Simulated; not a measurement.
# Ag3Bi3S6, LDA: a self-consistent calculation at fixed positions

Program: an electronic-structure code (development build), plane waves with its own PAW datasets. The cell is a slab in vacuum. It was generated, and needn't be a real material.

## Input

Lengths are in Å, energies in eV and positions fractional. Keys for the starting density, mixing and convergence are left out.

```yaml
crystal:
  lattice:
    - [3.995193, 0.0, 0.0]
    - [-0.157041, -19.35149, 0.0]
    - [0.0, 0.0, 21.00130036]
  atoms:
    - { symbol: Ag, position: [0.472273, 0.001866, 0.54781416] }
    - { symbol: Ag, position: [0.391034, 0.689102, 0.44253692] }
    - { symbol: Ag, position: [0.917678, 0.324428, 0.50085388] }
    - { symbol: Bi, position: [0.410322, 0.491707, 0.55319368] }
    - { symbol: Bi, position: [0.427467, 0.160542, 0.45983901] }
    - { symbol: Bi, position: [0.935154, 0.847426, 0.49798646] }
    - { symbol: S, position: [0.429249, 0.256182, 0.55694673] }
    - { symbol: S, position: [0.392874, 0.740082, 0.56047682] }
    - { symbol: S, position: [0.415952, 0.926035, 0.46124873] }
    - { symbol: S, position: [0.927256, 0.061965, 0.50870679] }
    - { symbol: S, position: [0.42895, 0.400561, 0.43952318] }
    - { symbol: S, position: [0.904728, 0.591986, 0.49200156] }
kpoints:
  mp_grid: { grid: [5, 1, 1], shift: [0.5, 0.0, 0.0] }
magnetization:
  spin_polarized: false
scf:
  occupations: { method: fermi_dirac }
hamiltonian:
  pseudopotentials: { kind: paw }
  xc: lda
basis:
  ecutwfc: 420
```

## Result

- Free energy: -63840.7651 eV per cell, -5320.0638 eV per atom (its zero depends on the PAW datasets)
- Energy extrapolated to zero smearing: -63840.6168 eV per cell
- Valence electrons: 138
- k-points at the start of the run: 3
- Spin: not polarised

Electrons near each atom are the smooth valence density's integral over a sphere (radii in Å: Ag 1.40, Bi 1.40, S 1.32). The spheres may overlap, only waves up to 11 Å⁻¹ are summed, and the values aren't ionic charges.

| Atom | Electrons |
|---|---|
| Ag 1 | 18.14 |
| Ag 2 | 17.78 |
| Ag 3 | 17.85 |
| Bi 4 | 12.54 |
| Bi 5 | 12.60 |
| Bi 6 | 12.67 |
| S 7 | 5.02 |
| S 8 | 4.93 |
| S 9 | 5.29 |
| S 10 | 5.22 |
| S 11 | 4.92 |
| S 12 | 4.92 |

Long-wave Fourier components of the smooth valence density, as its integral over the cell times exp(-iG·r), in electrons:

| h k l | d, Å | Re | Im |
|---|---|---|---|
| 0 0 1 | 21.001 | -131 | 0.68 |
| 0 1 0 | 19.352 | 5.25 | -0.54 |
| 0 1 1 | 14.231 | -2.50 | 3.12 |
| 0 1 -1 | 14.231 | -8.66 | -0.97 |
| 0 0 2 | 10.501 | 113 | -1.14 |
| 0 2 0 | 9.676 | -2.51 | 4.06 |
| 0 1 2 | 9.229 | 0.67 | -6.40 |
| 0 1 -2 | 9.229 | 12.1 | 1.26 |
| 0 2 1 | 8.788 | -1.97 | 5.54 |
| 0 2 -1 | 8.788 | 6.99 | -14.8 |
| 0 2 2 | 7.116 | 5.82 | -12.7 |
| 0 2 -2 | 7.116 | -11.0 | 25.4 |
| 0 0 3 | 7.000 | -86.8 | 1.27 |
| 0 1 3 | 6.583 | 0.28 | 9.86 |

This state isn't known to be the ground state.
